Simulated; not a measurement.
# P6Ni2, r2SCAN: a self-consistent calculation at fixed positions

Program: an electronic-structure code (development build), plane waves with its own PAW datasets. The cell is a known structure type with other elements put in, at an estimated volume. It was generated, and needn't be a real material.

## Input

Lengths are in Å, energies in eV and positions fractional. Keys for the starting density, mixing and convergence are left out.

```yaml
crystal:
  lattice:
    - [3.41173546, 1.96976647, 3.24057678]
    - [-3.41173546, 1.96976647, 3.24057678]
    - [0.0, -3.93953294, 3.24057678]
  atoms:
    - { symbol: P, position: [0.7967, 0.255, 0.7967] }
    - { symbol: P, position: [0.7967, 0.7967, 0.255] }
    - { symbol: P, position: [0.255, 0.7967, 0.7967] }
    - { symbol: P, position: [0.2033, 0.745, 0.2033] }
    - { symbol: P, position: [0.745, 0.2033, 0.2033] }
    - { symbol: P, position: [0.2033, 0.2033, 0.745] }
    - { symbol: Ni, position: [0.2576, 0.2576, 0.2576] }
    - { symbol: Ni, position: [0.7424, 0.7424, 0.7424] }
kpoints:
  mp_grid: { grid: [4, 4, 4], shift: [0.5, 0.5, 0.5] }
magnetization:
  spin_polarized: false
scf:
  occupations: { method: fermi_dirac }
  lower_state_search: "off"
hamiltonian:
  pseudopotentials: { kind: paw }
  xc: r2scan
basis:
  ecutwfc: 500
```

## Result

- Free energy: -16244.0438 eV per cell, -2030.5055 eV per atom (its zero depends on the PAW datasets)
- Energy extrapolated to zero smearing: -16243.9807 eV per cell
- Valence electrons: 66
- k-points at the start of the run: 10
- Spin: not polarised

Electrons near each atom are the smooth valence density's integral over a sphere (radii in Å: P 1.39, Ni 1.38). The spheres may overlap, only waves up to 11 Å⁻¹ are summed, and the values aren't ionic charges.

| Atom | Electrons |
|---|---|
| P 1 | 4.98 |
| P 2 | 4.98 |
| P 3 | 4.98 |
| P 4 | 4.98 |
| P 5 | 4.98 |
| P 6 | 4.98 |
| Ni 7 | 17.42 |
| Ni 8 | 17.42 |

Long-wave Fourier components of the smooth valence density, as its integral over the cell times exp(-iG·r), in electrons:

| h k l | d, Å | Re | Im |
|---|---|---|---|
| 0 0 1 | 5.050 | 2.19 | 0.00 |
| 0 1 0 | 5.050 | 2.19 | 0.00 |
| 1 0 0 | 5.050 | 2.19 | 0.00 |
| 0 1 1 | 3.754 | -24.1 | 0.00 |
| 1 0 1 | 3.754 | -24.1 | 0.00 |
| 1 1 0 | 3.754 | -24.1 | 0.00 |
| 0 1 -1 | 3.412 | 24.7 | 0.00 |
| 1 0 -1 | 3.412 | 24.7 | 0.00 |
| 1 -1 0 | 3.412 | 24.7 | 0.00 |
| 1 1 1 | 3.241 | 11.2 | 0.00 |
| 1 1 -1 | 2.827 | -3.13 | 0.00 |
| 1 -1 1 | 2.827 | -3.13 | 0.00 |
| 1 -1 -1 | 2.827 | -3.13 | 0.00 |
| 0 0 2 | 2.525 | -30.5 | 0.00 |

This state isn't known to be the ground state.
